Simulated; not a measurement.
# CdCa2In, a composed functional: a self-consistent calculation at fixed positions

Program: an electronic-structure code (development build), plane waves with its own PAW datasets. The cell is a known structure type with other elements put in, at an estimated volume. It was generated, and needn't be a real material.

## Input

Lengths are in Å, energies in eV and positions fractional. Keys for the starting density, mixing and convergence are left out.

```yaml
crystal:
  lattice:
    - [1.965152, 3.403741, 0.0]
    - [-1.965152, 3.403741, 0.0]
    - [0.0, -2.269161, 7.547592]
  atoms:
    - { symbol: Cd, position: [0.0, 0.0, 0.0] }
    - { symbol: Ca, position: [0.11, 0.11, 0.33] }
    - { symbol: Ca, position: [0.89, 0.89, 0.67] }
    - { symbol: In, position: [0.5, 0.5, 0.5] }
kpoints:
  mp_grid: { grid: [5, 5, 3], shift: [0.0, 0.0, 0.5] }
magnetization:
  spin_polarized: false
scf:
  occupations: { method: fermi_dirac }
  lower_state_search: "off"
hamiltonian:
  pseudopotentials: { kind: paw }
  xc: { exchange: { pbe: 0.76, rpbe: 0.24 }, correlation: pbe }
basis:
  ecutwfc: 420
```

## Result

- Free energy: -17486.4122 eV per cell, -4371.6030 eV per atom (its zero depends on the PAW datasets)
- Energy extrapolated to zero smearing: -17486.3761 eV per cell
- Valence electrons: 53
- k-points at the start of the run: 24
- Spin: not polarised

Electrons near each atom are the smooth valence density's integral over a sphere (radii in Å: Cd 1.40, Ca 1.40, In 1.40). The spheres may overlap, only waves up to 11 Å⁻¹ are summed, and the values aren't ionic charges.

| Atom | Electrons |
|---|---|
| Cd 1 | 18.83 |
| Ca 2 | 8.93 |
| Ca 3 | 8.93 |
| In 4 | 12.03 |

Long-wave Fourier components of the smooth valence density, as its integral over the cell times exp(-iG·r), in electrons:

| h k l | d, Å | Re | Im |
|---|---|---|---|
| 0 0 1 | 7.548 | -1.77 | 0.00 |
| 0 0 2 | 3.774 | 17.4 | 0.00 |
| 0 1 0 | 3.366 | 15.6 | 0.00 |
| 1 1 -1 | 3.366 | 15.6 | 0.00 |
| 1 0 0 | 3.366 | 15.6 | 0.00 |
| 1 1 0 | 3.260 | 24.5 | 0.00 |
| 0 1 -1 | 3.260 | 24.5 | 0.00 |
| 1 0 -1 | 3.260 | 24.5 | 0.00 |
| 0 1 1 | 2.917 | 10.3 | 0.00 |
| 1 1 -2 | 2.917 | 10.3 | 0.00 |
| 1 0 1 | 2.917 | 10.3 | 0.00 |
| 1 1 1 | 2.721 | -4.07 | 0.00 |
| 0 1 -2 | 2.721 | -4.07 | 0.00 |
| 1 0 -2 | 2.721 | -4.07 | 0.00 |

This state isn't known to be the ground state.
